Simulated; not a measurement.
# O3Sn2K2, a composed functional: a self-consistent calculation at fixed positions

Program: an electronic-structure code (development build), plane waves with its own PAW datasets. The cell is strained, with displaced atoms. It was generated, and needn't be a real material.

## Input

Lengths are in Å, energies in eV and positions fractional. Keys for the starting density, mixing and convergence are left out.

```yaml
crystal:
  lattice:
    - [3.083732, 1.793706, 4.656522]
    - [-2.804408, 1.689702, 4.518752]
    - [0.049592, -3.41749, 4.563726]
  atoms:
    - { symbol: O, position: [0.999559, 0.001468, 0.499648] }
    - { symbol: O, position: [0.499218, 0.994649, 0.008256] }
    - { symbol: O, position: [0.993514, 0.501532, 0.000895] }
    - { symbol: Sn, position: [0.228781, 0.238809, 0.243871] }
    - { symbol: Sn, position: [0.763313, 0.749992, 0.763228] }
    - { symbol: K, position: [0.998491, 0.001501, 0.994053] }
    - { symbol: K, position: [0.495516, 0.493476, 0.503991] }
kpoints:
  mp_grid: { grid: [4, 4, 4], shift: [0.5, 0.0, 0.5] }
magnetization:
  spin_polarized: false
scf:
  occupations: { method: fermi_dirac }
  lower_state_search: "off"
hamiltonian:
  pseudopotentials: { kind: paw }
  xc: { exchange: r2scan, correlation: pbesol }
basis:
  ecutwfc: 500
```

## Result

- Free energy: -16900.2253 eV per cell, -2414.3179 eV per atom (its zero depends on the PAW datasets)
- Energy extrapolated to zero smearing: -16900.2252 eV per cell
- Valence electrons: 64
- k-points at the start of the run: 32
- Spin: not polarised

Electrons near each atom are the smooth valence density's integral over a sphere (radii in Å: O 0.95, Sn 1.40, K 1.40). The spheres may overlap, only waves up to 11 Å⁻¹ are summed, and the values aren't ionic charges.

| Atom | Electrons |
|---|---|
| O 1 | 5.81 |
| O 2 | 5.80 |
| O 3 | 5.83 |
| Sn 4 | 12.72 |
| Sn 5 | 12.65 |
| K 6 | 7.87 |
| K 7 | 7.86 |

Long-wave Fourier components of the smooth valence density, as its integral over the cell times exp(-iG·r), in electrons:

| h k l | d, Å | Re | Im |
|---|---|---|---|
| 1 0 0 | 4.927 | 7.83 | 0.14 |
| 0 0 1 | 4.814 | 6.71 | 0.06 |
| 0 1 0 | 4.671 | 6.12 | -0.13 |
| 1 1 1 | 4.576 | -20.4 | -0.23 |
| 1 1 0 | 4.139 | -12.6 | -1.15 |
| 1 0 1 | 4.131 | -12.6 | 0.67 |
| 0 1 1 | 4.050 | -12.6 | 0.05 |
| 1 0 -1 | 3.014 | 21.9 | 0.84 |
| 1 -1 0 | 2.940 | 21.4 | -0.16 |
| 2 1 1 | 2.924 | 20.3 | 1.19 |
| 0 1 -1 | 2.924 | 21.3 | 1.45 |
| 1 1 2 | 2.846 | 20.0 | 0.87 |
| 1 2 1 | 2.789 | 19.7 | 1.64 |
| 2 1 0 | 2.554 | 0.98 | -0.79 |

This state isn't known to be the ground state.
